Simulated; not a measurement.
# TmInRu4, a composed functional: a self-consistent calculation at fixed positions

Program: an electronic-structure code (development build), plane waves with its own PAW datasets. The cell is a known structure type with other elements put in, at an estimated volume. It was generated, and needn't be a real material.

## Input

Lengths are in Å, energies in eV and positions fractional. Keys for the starting density, mixing and convergence are left out.

```yaml
crystal:
  lattice:
    - [0.0, 3.598365, 3.598365]
    - [3.598365, 0.0, 3.598365]
    - [3.598365, 3.598365, 0.0]
  atoms:
    - { symbol: Tm, position: [0.75, 0.75, 0.75] }
    - { symbol: In, position: [0.0, 0.0, 0.0] }
    - { symbol: Ru, position: [0.37437, 0.37437, 0.37437] }
    - { symbol: Ru, position: [0.87689, 0.37437, 0.37437] }
    - { symbol: Ru, position: [0.37437, 0.37437, 0.87689] }
    - { symbol: Ru, position: [0.37437, 0.87689, 0.37437] }
kpoints:
  mp_grid: { grid: [3, 3, 3], shift: [0, 0, 0] }
magnetization:
  spin_polarized: false
scf:
  occupations: { method: fermi_dirac }
hamiltonian:
  pseudopotentials: { kind: paw }
  xc:
    exchange: pbe
    correlation: pbe
    exx: { coeff: 0.479, omega: 0.309 }
basis:
  ecutwfc: 420
```

## Result

The hybrid ran on the mesh above. Its free energy and density were then corrected to a 4×4×4 mesh, by adding the change that a PBE run showed between the two meshes.

- Free energy: -42042.1076 eV per cell, -7007.0179 eV per atom (its zero depends on the PAW datasets)
- Valence electrons: 100
- Spin: not polarised

Electrons near each atom are the smooth valence density's integral over a sphere (radii in Å: Tm 1.40, In 1.40, Ru 1.40). The spheres may overlap, only waves up to 11 Å⁻¹ are summed, and the values aren't ionic charges.

| Atom | Electrons |
|---|---|
| Tm 1 | 20.91 |
| In 2 | 11.62 |
| Ru 3 | 15.59 |
| Ru 4 | 15.59 |
| Ru 5 | 15.59 |
| Ru 6 | 15.59 |

Long-wave Fourier components of the smooth valence density, as its integral over the cell times exp(-iG·r), in electrons:

| h k l | d, Å | Re | Im |
|---|---|---|---|
| 0 0 1 | 4.155 | -7.50 | 0.90 |
| 0 1 0 | 4.155 | -7.50 | 0.90 |
| 1 0 0 | 4.155 | -7.50 | 0.91 |
| 1 1 1 | 4.155 | -7.50 | -0.91 |
| 0 1 1 | 3.598 | -8.82 | 0.00 |
| 1 0 1 | 3.598 | -8.82 | 0.00 |
| 1 1 0 | 3.598 | -8.82 | 0.00 |
| 0 1 -1 | 2.544 | 20.3 | 0.00 |
| 1 0 -1 | 2.544 | 20.3 | 0.00 |
| 1 1 2 | 2.544 | 20.3 | 0.00 |
| 1 2 1 | 2.544 | 20.3 | 0.00 |
| 1 -1 0 | 2.544 | 20.3 | 0.00 |
| 2 1 1 | 2.544 | 20.3 | 0.00 |
| 0 1 2 | 2.170 | 14.7 | -21.6 |

A later search on this cell and these settings reached a state 109 meV per atom lower, so the state above isn't the ground state.
